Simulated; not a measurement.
# CuC2N2S2, PBE: a self-consistent calculation at fixed positions

Program: an electronic-structure code (development build), plane waves with its own PAW datasets. The cell is strained, with displaced atoms. It was generated, and needn't be a real material.

## Input

Lengths are in Å, energies in eV and positions fractional. Keys for the starting density, mixing and convergence are left out.

```yaml
crystal:
  lattice:
    - [3.844411, 0.016414, -0.016568]
    - [1.651923, 5.245651, 0.056524]
    - [0.491213, 1.191049, 6.19684]
  atoms:
    - { symbol: Cu, position: [0.006678, 0.99316, 0.000335] }
    - { symbol: C, position: [0.210618, 0.512839, 0.782944] }
    - { symbol: C, position: [0.769736, 0.491057, 0.215713] }
    - { symbol: "N", position: [0.833733, 0.294688, 0.152802] }
    - { symbol: "N", position: [0.173049, 0.710191, 0.841399] }
    - { symbol: S, position: [0.321334, 0.229255, 0.720721] }
    - { symbol: S, position: [0.678188, 0.779887, 0.285102] }
kpoints:
  mp_grid: { grid: [5, 4, 3], shift: [0.0, 0.5, 0.0] }
magnetization:
  spin_polarized: false
scf:
  occupations: { method: fermi_dirac }
  lower_state_search: "off"
hamiltonian:
  pseudopotentials: { kind: paw }
  xc: pbe
basis:
  ecutwfc: 420
```

## Result

- Free energy: -9696.9362 eV per cell, -1385.2766 eV per atom (its zero depends on the PAW datasets)
- Energy extrapolated to zero smearing: -9696.8856 eV per cell
- Valence electrons: 49
- k-points at the start of the run: 30
- Spin: not polarised

Electrons near each atom are the smooth valence density's integral over a sphere (radii in Å: Cu 1.40, C 1.06, N 1.02, S 1.32). The spheres may overlap, only waves up to 11 Å⁻¹ are summed, and the values aren't ionic charges.

| Atom | Electrons |
|---|---|
| Cu 1 | 18.60 |
| C 2 | 4.83 |
| C 3 | 4.77 |
| N 4 | 5.30 |
| N 5 | 5.30 |
| S 6 | 5.67 |
| S 7 | 5.57 |

Long-wave Fourier components of the smooth valence density, as the integral over the cell of the density times exp(-iG·r), in electrons:

| h k l | d, Å | Re | Im |
|---|---|---|---|
| 0 0 1 | 6.184 | 22.1 | 0.10 |
| 0 1 0 | 5.133 | 9.75 | 0.81 |
| 0 1 1 | 4.407 | 14.5 | 0.30 |
| 1 0 0 | 3.662 | 17.4 | -0.70 |
| 0 1 -1 | 3.610 | 13.1 | 0.62 |
| 1 1 0 | 3.513 | 14.0 | -0.04 |
| 1 1 1 | 3.268 | 8.39 | -0.20 |
| 1 0 1 | 3.165 | 31.6 | -0.46 |
| 1 0 -1 | 3.137 | 2.86 | -0.78 |
| 0 0 2 | 3.092 | 3.00 | -0.01 |
| 0 1 2 | 2.920 | 10.3 | 0.60 |
| 1 1 -1 | 2.879 | 26.8 | -0.14 |
| 1 -1 0 | 2.635 | 10.1 | -1.10 |
| 0 2 0 | 2.566 | 8.15 | 1.46 |

This state isn't known to be the ground state.
